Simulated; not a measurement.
# Bi4FeS7Se, r2SCAN +U: a self-consistent calculation at fixed positions

Program: an electronic-structure code (development build), plane waves with its own PAW datasets. The cell is a crystal's, with a point defect. It was generated, and needn't be a real material.

## Input

Lengths are in Å, energies in eV and positions fractional. Keys for the starting density, mixing and convergence are left out.

```yaml
crystal:
  lattice:
    - [0.061632, 4.202511, 0.040478]
    - [6.652719, -2.002145, -0.217304]
    - [3.428729, -0.071211, -11.827296]
  atoms:
    - { symbol: Bi, position: [0.120545, 0.22302, 0.073715] }
    - { symbol: Bi, position: [0.926378, 0.769771, 0.915652] }
    - { symbol: Bi, position: [0.304287, 0.603864, 0.354251] }
    - { symbol: Bi, position: [0.70042, 0.306813, 0.674254] }
    - { symbol: Fe, position: [0.97304, 0.982031, 0.513145] }
    - { symbol: S, position: [0.953398, 0.929609, 0.306565] }
    - { symbol: S, position: [0.073598, 0.040094, 0.692381] }
    - { symbol: S, position: [0.26357, 0.534972, 0.831475] }
    - { symbol: S, position: [0.744091, 0.498448, 0.14225] }
    - { symbol: S, position: [0.318805, 0.708178, 0.560875] }
    - { symbol: S, position: [0.638455, 0.271933, 0.445325] }
    - { symbol: S, position: [0.456921, 0.970013, 0.026083] }
    - { symbol: Se, position: [0.445593, 0.918036, 0.725687] }
  symmetry: { detect: false, time_reversal: true }
kpoints:
  mp_grid: { grid: [5, 3, 2], shift: [0.0, 0.0, 0.5] }
magnetization:
  spin_polarized: true
scf:
  occupations: { method: fermi_dirac }
  lower_state_search: "off"
hamiltonian:
  pseudopotentials: { kind: paw }
  xc: r2scan
  hubbard:
    projectors: all-electron-ortho-atomic
    sites: [{ species: Fe, l: d, u_eff: 3.79 }]
total_charge: 1
basis:
  ecutwfc: 500
```

## Result

- Free energy: -65953.8345 eV per cell, -5073.3719 eV per atom (its zero depends on the PAW datasets)
- Energy extrapolated to zero smearing: -65953.7638 eV per cell
- Valence electrons: 133
- k-points at the start of the run: 15
- Spin: collinear
- Total spin moment of the cell: about 3.6 μB

Electrons near each atom are the smooth valence density's integral over a sphere (radii in Å: Bi 1.40, Fe 1.40, S 1.32, Se 1.40). The spheres may overlap, only waves up to 11 Å⁻¹ are summed, and the values aren't ionic charges. The spin moments are the program's own, from other spheres that don't overlap.

| Atom | Electrons | Spin moment, μB |
|---|---|---|
| Bi 1 | 12.46 | 0.00 |
| Bi 2 | 12.56 | 0.00 |
| Bi 3 | 12.44 | 0.01 |
| Bi 4 | 12.68 | 0.00 |
| Fe 5 | 14.85 | 3.57 |
| S 6 | 5.11 | -0.03 |
| S 7 | 5.94 | 0.00 |
| S 8 | 5.15 | -0.06 |
| S 9 | 5.05 | -0.02 |
| S 10 | 5.18 | -0.03 |
| S 11 | 5.15 | 0.01 |
| S 12 | 5.15 | -0.01 |
| Se 13 | 15.70 | -0.02 |

Eigenvalues of the Hubbard occupation matrices (spin up; spin down):

- Fe 5 3d: 0.99 0.99 0.99 1.00 1.00; 0.02 0.02 0.07 0.15 0.98

Long-wave Fourier components of the smooth valence density, as its integral over the cell times exp(-iG·r), in electrons:

| h k l | d, Å | Re | Im |
|---|---|---|---|
| 0 0 1 | 11.719 | -10.7 | 18.4 |
| 0 1 1 | 6.488 | -10.7 | 15.3 |
| 0 1 0 | 6.362 | 18.7 | 7.49 |
| 0 0 2 | 5.860 | 4.66 | -6.38 |
| 0 1 2 | 5.173 | -20.5 | -14.5 |
| 0 1 -1 | 4.986 | -3.56 | -16.2 |
| 1 0 0 | 4.030 | 9.30 | -6.41 |
| 1 -1 0 | 3.949 | 0.66 | 1.71 |
| 0 0 3 | 3.906 | 12.8 | -16.2 |
| 0 1 3 | 3.906 | -21.2 | -7.35 |
| 1 0 1 | 3.905 | -2.15 | -11.3 |
| 1 -1 -1 | 3.879 | -4.78 | 10.8 |
| 0 1 -2 | 3.772 | 31.3 | 8.25 |
| 1 0 -1 | 3.724 | 9.97 | 6.70 |

This state isn't known to be the ground state.
